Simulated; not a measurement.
# Ni2Si4, r2SCAN: a self-consistent calculation at fixed positions

Program: an electronic-structure code (development build), plane waves with its own PAW datasets. The cell is a known structure type with other elements put in, then strained and with its atoms displaced. It was generated, and needn't be a real material.

## Input

Lengths are in Å, energies in eV and positions fractional. Keys for the starting density, mixing and convergence are left out.

```yaml
crystal:
  lattice:
    - [0.002348, 3.313586, -0.006362]
    - [5.279699, -1.653072, -0.005912]
    - [0.874229, 0.00913, -4.452135]
  atoms:
    - { symbol: Ni, position: [0.241635, 0.464954, 0.644256] }
    - { symbol: Ni, position: [0.78311, 0.527358, 0.345096] }
    - { symbol: Si, position: [0.401643, 0.831737, 0.298435] }
    - { symbol: Si, position: [0.570274, 0.154769, 0.708059] }
    - { symbol: Si, position: [0.142233, 0.306694, 0.16845] }
    - { symbol: Si, position: [0.86216, 0.709838, 0.814519] }
kpoints:
  mp_grid: { grid: [6, 4, 4], shift: [0.0, 0.0, 0.0] }
magnetization:
  spin_polarized: false
scf:
  occupations: { method: fermi_dirac }
  lower_state_search: "off"
hamiltonian:
  pseudopotentials: { kind: paw }
  xc: r2scan
basis:
  ecutwfc: 500
```

## Result

- Free energy: -14245.2784 eV per cell, -2374.2131 eV per atom (its zero depends on the PAW datasets)
- Energy extrapolated to zero smearing: -14245.2360 eV per cell
- Valence electrons: 52
- k-points at the start of the run: 52
- Spin: not polarised

Electrons near each atom are the smooth valence density's integral over a sphere (radii in Å: Ni 1.38, Si 1.40). The spheres may overlap, only waves up to 11 Å⁻¹ are summed, and the values aren't ionic charges.

| Atom | Electrons |
|---|---|
| Ni 1 | 18.96 |
| Ni 2 | 18.99 |
| Si 3 | 3.53 |
| Si 4 | 3.45 |
| Si 5 | 3.54 |
| Si 6 | 3.46 |

Long-wave Fourier components of the smooth valence density, as its integral over the cell times exp(-iG·r), in electrons:

| h k l | d, Å | Re | Im |
|---|---|---|---|
| 0 1 0 | 5.180 | -30.7 | -0.57 |
| 0 0 1 | 4.451 | -17.8 | -0.49 |
| 0 1 1 | 3.756 | 20.8 | 1.32 |
| 1 0 0 | 3.157 | 3.13 | -0.50 |
| 1 -1 0 | 3.155 | 1.02 | -0.23 |
| 0 1 -1 | 3.092 | 11.1 | -0.44 |
| 1 0 1 | 2.655 | 17.7 | -0.88 |
| 1 -1 -1 | 2.644 | 18.6 | -2.69 |
| 0 2 0 | 2.590 | 21.8 | 1.20 |
| 1 -1 1 | 2.509 | -19.1 | 1.58 |
| 1 0 -1 | 2.502 | -19.8 | 2.46 |
| 0 2 1 | 2.456 | -19.7 | -1.65 |
| 1 1 0 | 2.392 | -8.35 | 0.47 |
| 1 -2 0 | 2.390 | -6.86 | 0.72 |

This state isn't known to be the ground state.
